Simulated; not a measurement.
# Sb2Ni2Sm, PBEsol: a self-consistent calculation at fixed positions

Program: an electronic-structure code (development build), plane waves with its own PAW datasets. The cell is strained, with displaced atoms. It was generated, and needn't be a real material.

## Input

Lengths are in Å, energies in eV and positions fractional. Keys for the starting density, mixing and convergence are left out.

```yaml
crystal:
  lattice:
    - [-0.05042, 4.307746, 0.060491]
    - [4.227928, -0.05042, 0.043767]
    - [2.038382, 2.059043, -4.972591]
  atoms:
    - { symbol: Sb, position: [0.391564, 0.381615, 0.242471] }
    - { symbol: Sb, position: [0.619804, 0.618058, 0.752144] }
    - { symbol: Ni, position: [0.739684, 0.234854, 0.504708] }
    - { symbol: Ni, position: [0.250063, 0.741555, 0.497124] }
    - { symbol: Sm, position: [0.017395, 0.000119, 0.004707] }
kpoints:
  mp_grid: { grid: [5, 5, 4], shift: [0.5, 0.0, 0.0] }
magnetization:
  spin_polarized: false
scf:
  occupations: { method: fermi_dirac }
  lower_state_search: "off"
hamiltonian:
  pseudopotentials: { kind: paw }
  xc: pbesol
basis:
  ecutwfc: 420
```

## Result

- Free energy: -32568.7937 eV per cell, -6513.7587 eV per atom (its zero depends on the PAW datasets)
- Energy extrapolated to zero smearing: -32568.3755 eV per cell
- Valence electrons: 82
- k-points at the start of the run: 51
- Spin: not polarised

Electrons near each atom are the smooth valence density's integral over a sphere (radii in Å: Sb 1.40, Ni 1.38, Sm 1.40). The spheres may overlap, only waves up to 11 Å⁻¹ are summed, and the values aren't ionic charges.

| Atom | Electrons |
|---|---|
| Sb 1 | 13.61 |
| Sb 2 | 13.61 |
| Ni 3 | 17.91 |
| Ni 4 | 17.90 |
| Sm 5 | 13.75 |

Long-wave Fourier components of the smooth valence density, as its integral over the cell times exp(-iG·r), in electrons:

| h k l | d, Å | Re | Im |
|---|---|---|---|
| 0 0 1 | 5.022 | -19.2 | -0.17 |
| 1 0 0 | 3.998 | -6.46 | -0.66 |
| 0 1 0 | 3.925 | -4.36 | 0.02 |
| 1 0 1 | 3.917 | -3.61 | -1.23 |
| 0 1 1 | 3.867 | -4.07 | -0.59 |
| 1 -1 0 | 3.053 | -0.81 | -0.46 |
| 1 1 1 | 2.981 | -1.04 | -4.27 |
| 1 0 -1 | 2.680 | 19.3 | -1.10 |
| 0 1 -1 | 2.652 | 16.8 | -0.04 |
| 1 -1 -1 | 2.615 | 33.6 | -1.55 |
| 1 0 2 | 2.608 | 18.8 | -1.26 |
| 1 -1 1 | 2.603 | 32.7 | -2.23 |
| 1 1 0 | 2.603 | 34.2 | 1.82 |
| 0 1 2 | 2.598 | 17.5 | -0.11 |

This state isn't known to be the ground state.
